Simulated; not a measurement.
# Se4HgIn2, PBE: a self-consistent calculation at fixed positions

Program: an electronic-structure code (development build), plane waves with its own PAW datasets. The cell is strained, with displaced atoms. It was generated, and needn't be a real material.

## Input

Lengths are in Å, energies in eV and positions fractional. Keys for the starting density, mixing and convergence are left out.

```yaml
crystal:
  lattice:
    - [0.185445, 5.700168, -0.048849]
    - [5.639023, 0.185445, -0.044187]
    - [2.957463, 2.992808, -5.934519]
  atoms:
    - { symbol: Se, position: [0.36032, 0.373081, 0.743108] }
    - { symbol: Se, position: [0.572745, 0.063247, 0.255673] }
    - { symbol: Se, position: [0.89794, 0.887763, 0.691087] }
    - { symbol: Se, position: [0.120583, 0.686666, 0.266847] }
    - { symbol: Hg, position: [0.955791, 0.057569, 0.986907] }
    - { symbol: In, position: [0.721553, 0.259597, 0.496343] }
    - { symbol: In, position: [0.465617, 0.491169, 0.033684] }
kpoints:
  mp_grid: { grid: [4, 4, 3], shift: [0.0, 0.5, 0.0] }
magnetization:
  spin_polarized: false
scf:
  occupations: { method: fermi_dirac }
  lower_state_search: "off"
hamiltonian:
  pseudopotentials: { kind: paw }
  xc: pbe
basis:
  ecutwfc: 420
```

## Result

- Free energy: -46886.3159 eV per cell, -6698.0451 eV per atom (its zero depends on the PAW datasets)
- Energy extrapolated to zero smearing: -46886.3154 eV per cell
- Valence electrons: 110
- k-points at the start of the run: 24
- Spin: not polarised

Electrons near each atom are the smooth valence density's integral over a sphere (radii in Å: Se 1.40, Hg 1.40, In 1.40). The spheres may overlap, only waves up to 11 Å⁻¹ are summed, and the values aren't ionic charges.

| Atom | Electrons |
|---|---|
| Se 1 | 15.24 |
| Se 2 | 15.32 |
| Se 3 | 15.03 |
| Se 4 | 14.99 |
| Hg 5 | 18.89 |
| In 6 | 11.61 |
| In 7 | 11.48 |

Long-wave Fourier components of the smooth valence density, as the integral over the cell of the density times exp(-iG·r), in electrons:

| h k l | d, Å | Re | Im |
|---|---|---|---|
| 0 0 1 | 5.887 | 9.25 | -1.89 |
| 1 0 1 | 5.156 | 2.60 | -2.15 |
| 0 1 1 | 5.108 | 11.8 | -3.83 |
| 1 0 0 | 5.091 | 3.99 | 6.73 |
| 0 1 0 | 5.050 | 12.8 | -10.3 |
| 1 1 1 | 4.139 | 11.4 | -2.24 |
| 1 -1 0 | 3.878 | 13.0 | 4.08 |
| 1 1 2 | 3.423 | 39.0 | -40.1 |
| 1 1 0 | 3.350 | 27.5 | 44.8 |
| 1 0 2 | 3.256 | 10.1 | 16.9 |
| 0 1 2 | 3.242 | 3.22 | -16.2 |
| 1 -1 1 | 3.240 | 18.4 | 54.8 |
| 1 -1 -1 | 3.237 | 27.5 | -31.6 |
| 1 0 -1 | 3.206 | 3.77 | -13.1 |

This state isn't known to be the ground state.
